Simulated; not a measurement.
# Ge3Ga12O24, PBE: a self-consistent calculation at fixed positions

Program: an electronic-structure code (development build), plane waves with its own PAW datasets. The cell is a slab in vacuum. It was generated, and needn't be a real material.

## Input

Lengths are in Å, energies in eV and positions fractional. Keys for the starting density, mixing and convergence are left out.

```yaml
crystal:
  lattice:
    - [3.020168, 0.0, 0.0]
    - [1.508255, -7.737434, 0.0]
    - [0.0, 0.0, 34.01716769]
  atoms:
    - { symbol: Ge, position: [0.613254, 0.961078, 0.35379171] }
    - { symbol: Ge, position: [0.142935, 0.905636, 0.54244128] }
    - { symbol: Ge, position: [0.784512, 0.788572, 0.72429365] }
    - { symbol: Ga, position: [0.311372, 0.577672, 0.38850743] }
    - { symbol: Ga, position: [0.894406, 0.49901, 0.56414141] }
    - { symbol: Ga, position: [0.40395, 0.453851, 0.74231622] }
    - { symbol: Ga, position: [0.94053, 0.332507, 0.3305762] }
    - { symbol: Ga, position: [0.423198, 0.264842, 0.51051435] }
    - { symbol: Ga, position: [0.944798, 0.215261, 0.68748596] }
    - { symbol: Ga, position: [0.300957, 0.712861, 0.2924488] }
    - { symbol: Ga, position: [0.812253, 0.631613, 0.46554493] }
    - { symbol: Ga, position: [0.327728, 0.568818, 0.64980967] }
    - { symbol: Ga, position: [0.434408, 0.285052, 0.24987383] }
    - { symbol: Ga, position: [0.979062, 0.225854, 0.41798689] }
    - { symbol: Ga, position: [0.605296, 0.170358, 0.59618784] }
    - { symbol: O, position: [0.740745, 0.717014, 0.38070793] }
    - { symbol: O, position: [0.213326, 0.682989, 0.56014419] }
    - { symbol: O, position: [0.849324, 0.589179, 0.73879625] }
    - { symbol: O, position: [0.58407, 0.179067, 0.34416239] }
    - { symbol: O, position: [0.069948, 0.136636, 0.51487081] }
    - { symbol: O, position: [0.55204, 0.054137, 0.69865979] }
    - { symbol: O, position: [0.43196, 0.505916, 0.32676346] }
    - { symbol: O, position: [0.87612, 0.435202, 0.5066807] }
    - { symbol: O, position: [0.459094, 0.35976, 0.68156333] }
    - { symbol: O, position: [0.91602, 0.389699, 0.39243071] }
    - { symbol: O, position: [0.487844, 0.34469, 0.56324293] }
    - { symbol: O, position: [0.911647, 0.281004, 0.73989563] }
    - { symbol: O, position: [0.213116, 0.881156, 0.32508301] }
    - { symbol: O, position: [0.760265, 0.831162, 0.50143771] }
    - { symbol: O, position: [0.237626, 0.739301, 0.68082393] }
    - { symbol: O, position: [0.195036, 0.031485, 0.38432873] }
    - { symbol: O, position: [0.63877, 0.955651, 0.57484994] }
    - { symbol: O, position: [0.252058, 0.880217, 0.75012617] }
    - { symbol: O, position: [0.768007, 0.669665, 0.26509716] }
    - { symbol: O, position: [0.320975, 0.603997, 0.44511896] }
    - { symbol: O, position: [0.826966, 0.562407, 0.61498789] }
    - { symbol: O, position: [0.968455, 0.299212, 0.27716498] }
    - { symbol: O, position: [0.536837, 0.232782, 0.45557953] }
    - { symbol: O, position: [0.024436, 0.173129, 0.62973472] }
kpoints:
  mp_grid: { grid: [6, 3, 1], shift: [0.5, 0.5, 0.0] }
magnetization:
  spin_polarized: false
scf:
  occupations: { method: fermi_dirac, width: 0.0104 }
  lower_state_search: "off"
hamiltonian:
  pseudopotentials: { kind: paw }
  xc: pbe
efield:
  axis: 3
  dipole_correction: true
  amplitude: 0.22
basis:
  ecutwfc: 420
```

## Result

- Free energy: -71888.7393 eV per cell, -1843.3010 eV per atom (its zero depends on the PAW datasets)
- Energy extrapolated to zero smearing: -71888.7338 eV per cell
- Valence electrons: 342
- k-points at the start of the run: 9
- Spin: not polarised

Electrons near each atom are the smooth valence density's integral over a sphere (radii in Å: Ge 1.40, Ga 1.40, O 0.95). The spheres may overlap, only waves up to 11 Å⁻¹ are summed, and the values aren't ionic charges.

| Atom | Electrons |
|---|---|
| Ge 1 | 15.10 |
| Ge 2 | 13.91 |
| Ge 3 | 14.49 |
| Ga 4 | 12.95 |
| Ga 5 | 13.32 |
| Ga 6 | 13.00 |
| Ga 7 | 13.25 |
| Ga 8 | 14.06 |
| Ga 9 | 13.66 |
| Ga 10 | 13.85 |
| Ga 11 | 13.74 |
| Ga 12 | 13.34 |
| Ga 13 | 12.82 |
| Ga 14 | 13.98 |
| Ga 15 | 13.73 |
| O 16 | 5.76 |
| O 17 | 5.72 |
| O 18 | 6.01 |
| O 19 | 5.89 |
| O 20 | 5.90 |
| O 21 | 5.55 |
| O 22 | 5.75 |
| O 23 | 5.77 |
| O 24 | 5.88 |
| O 25 | 6.01 |
| O 26 | 5.92 |
| O 27 | 5.69 |
| O 28 | 5.92 |
| O 29 | 5.62 |
| O 30 | 5.77 |
| O 31 | 5.92 |
| O 32 | 5.79 |
| O 33 | 5.62 |
| O 34 | 5.76 |
| O 35 | 6.00 |
| O 36 | 5.78 |
| O 37 | 5.90 |
| O 38 | 5.73 |
| O 39 | 5.79 |

Long-wave Fourier components of the smooth valence density, as the integral over the cell of the density times exp(-iG·r), in electrons:

| h k l | d, Å | Re | Im |
|---|---|---|---|
| 0 0 1 | 34.017 | -202 | 8.66 |
| 0 0 2 | 17.009 | -23.3 | 4.85 |
| 0 0 3 | 11.339 | 66.5 | -12.3 |
| 0 0 4 | 8.504 | 22.8 | -15.7 |
| 0 1 0 | 7.737 | -38.3 | -22.3 |
| 0 1 1 | 7.545 | 14.4 | 14.6 |
| 0 1 -1 | 7.545 | 22.2 | 17.1 |
| 0 1 2 | 7.043 | 1.63 | -5.18 |
| 0 1 -2 | 7.043 | 16.0 | -4.79 |
| 0 0 5 | 6.803 | -40.7 | 49.5 |
| 0 1 3 | 6.391 | 6.66 | 3.72 |
| 0 1 -3 | 6.391 | -14.6 | -6.07 |
| 0 1 4 | 5.723 | -4.66 | -7.03 |
| 0 1 -4 | 5.723 | -17.1 | 18.6 |

This state isn't known to be the ground state.
